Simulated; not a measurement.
# Sn2Ti, PBE: a self-consistent calculation at fixed positions

Program: an electronic-structure code (development build), plane waves with its own PAW datasets. The cell is a known structure type with other elements put in, then strained and with its atoms displaced. It was generated, and needn't be a real material.

## Input

Lengths are in Å, energies in eV and positions fractional. Keys for the starting density, mixing and convergence are left out.

```yaml
crystal:
  lattice:
    - [-0.011004, 3.524111, 0.011]
    - [3.523336, -0.011004, -0.005956]
    - [1.763514, 1.742983, -4.374939]
  atoms:
    - { symbol: Sn, position: [0.372495, 0.296076, 0.309233] }
    - { symbol: Sn, position: [0.668017, 0.641615, 0.698602] }
    - { symbol: Ti, position: [0.053027, 0.015326, 0.939684] }
kpoints:
  mp_grid: { grid: [6, 6, 4], shift: [0.5, 0.0, 0.0] }
magnetization:
  spin_polarized: false
scf:
  occupations: { method: fermi_dirac }
  lower_state_search: "off"
hamiltonian:
  pseudopotentials: { kind: paw }
  xc: pbe
basis:
  ecutwfc: 420
```

## Result

- Free energy: -14547.4334 eV per cell, -4849.1445 eV per atom (its zero depends on the PAW datasets)
- Energy extrapolated to zero smearing: -14547.3910 eV per cell
- Valence electrons: 40
- k-points at the start of the run: 72
- Spin: not polarised

Electrons near each atom are the smooth valence density's integral over a sphere (radii in Å: Sn 1.40, Ti 1.40). The spheres may overlap, only waves up to 11 Å⁻¹ are summed, and the values aren't ionic charges.

| Atom | Electrons |
|---|---|
| Sn 1 | 12.53 |
| Sn 2 | 12.66 |
| Ti 3 | 11.13 |

Long-wave Fourier components of the smooth valence density, as its integral over the cell times exp(-iG·r), in electrons:

| h k l | d, Å | Re | Im |
|---|---|---|---|
| 0 0 1 | 4.377 | 1.46 | 3.68 |
| 1 0 0 | 3.276 | -3.03 | -1.25 |
| 0 1 1 | 3.272 | -4.12 | 0.18 |
| 0 1 0 | 3.265 | -0.23 | -2.37 |
| 1 0 1 | 3.262 | -1.68 | 1.83 |
| 1 -1 0 | 2.499 | 18.8 | -5.72 |
| 1 1 1 | 2.484 | 19.6 | 0.28 |
| 1 0 -1 | 2.255 | 15.7 | -4.82 |
| 0 1 2 | 2.251 | 15.4 | 5.03 |
| 0 1 -1 | 2.244 | 16.6 | 0.08 |
| 1 0 2 | 2.241 | 16.5 | 0.22 |
| 0 0 2 | 2.189 | -5.08 | 4.13 |
| 1 -1 -1 | 2.177 | 2.21 | -2.43 |
| 1 -1 1 | 2.164 | -0.01 | 2.66 |

This state isn't known to be the ground state.
